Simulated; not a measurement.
# Rh4Nd2, r2SCAN +U with spin-orbit coupling: a self-consistent calculation at fixed positions

Program: an electronic-structure code (development build), plane waves with its own PAW datasets. The cell is a known structure type with other elements put in, at an estimated volume. It was generated, and needn't be a real material.

## Input

Lengths are in Å, energies in eV and positions fractional. Keys for the starting density, mixing and convergence are left out.

```yaml
crystal:
  lattice:
    - [0.0, 3.805635, 3.805635]
    - [3.805635, 0.0, 3.805635]
    - [3.805635, 3.805635, 0.0]
  atoms:
    - { symbol: Rh, position: [0.625, 0.625, 0.625] }
    - { symbol: Rh, position: [0.125, 0.625, 0.625] }
    - { symbol: Rh, position: [0.625, 0.625, 0.125] }
    - { symbol: Rh, position: [0.625, 0.125, 0.625] }
    - { symbol: Nd, position: [0.0, 0.0, 0.0] }
    - { symbol: Nd, position: [0.25, 0.25, 0.25] }
kpoints:
  mp_grid: { grid: [4, 4, 4], shift: [0.0, 0.0, 0.0] }
magnetization:
  noncollinear: true
  spin_orbit: true
scf:
  occupations: { method: fermi_dirac }
hamiltonian:
  pseudopotentials: { kind: paw_fr }
  xc: r2scan
  hubbard:
    projectors: all-electron-ortho-atomic
    sites: [{ species: Nd, l: f, u_eff: 2.05 }]
basis:
  ecutwfc: 500
```

## Result

- Free energy: -40288.9659 eV per cell, -6714.8276 eV per atom (its zero depends on the PAW datasets)
- Energy extrapolated to zero smearing: -40288.7975 eV per cell
- Valence electrons: 96
- k-points at the start of the run: 36 (the crystal's symmetry wasn't imposed)
- Spin: spinor wavefunctions, with every site's spin moment under 0.01 μB

Electrons near each atom are the smooth valence density's integral over a sphere (radii in Å: Rh 1.40, Nd 1.40). The spheres may overlap, only waves up to 11 Å⁻¹ are summed, and the values aren't ionic charges.

| Atom | Electrons |
|---|---|
| Rh 1 | 16.37 |
| Rh 2 | 16.37 |
| Rh 3 | 16.37 |
| Rh 4 | 16.37 |
| Nd 5 | 11.61 |
| Nd 6 | 11.61 |

Eigenvalues of the Hubbard occupation matrices (spin and orbital together):

- Nd 5 4f: 0.02 0.02 0.02 0.02 0.02 0.02 0.03 0.03 0.03 0.03 0.58 0.58 0.98 0.98
- Nd 6 4f: 0.02 0.02 0.02 0.02 0.02 0.02 0.03 0.03 0.03 0.03 0.58 0.58 0.98 0.98

Long-wave Fourier components of the smooth valence density, as the integral over the cell of the density times exp(-iG·r), in electrons:

| h k l | d, Å | Re | Im |
|---|---|---|---|
| 0 0 1 | 4.394 | -9.78 | 9.78 |
| 0 1 0 | 4.394 | -9.78 | 9.78 |
| 1 0 0 | 4.394 | -9.78 | 9.78 |
| 1 1 1 | 4.394 | -9.79 | -9.79 |
| 0 1 -1 | 2.691 | 11.1 | 0.00 |
| 1 0 -1 | 2.691 | 11.1 | 0.00 |
| 1 1 2 | 2.691 | 11.1 | 0.00 |
| 1 2 1 | 2.691 | 11.1 | 0.00 |
| 1 -1 0 | 2.691 | 11.1 | 0.00 |
| 2 1 1 | 2.691 | 11.1 | 0.00 |
| 0 1 2 | 2.295 | 15.8 | 15.8 |
| 0 2 1 | 2.295 | 15.8 | 15.8 |
| 1 0 2 | 2.295 | 15.8 | 15.8 |
| 1 1 -1 | 2.295 | 15.8 | -15.8 |

A later search on this cell and these settings reached a state 1167 meV per atom lower, so the state above isn't the ground state. An open f shell has many self-consistent states, and a run often ends in a higher one.
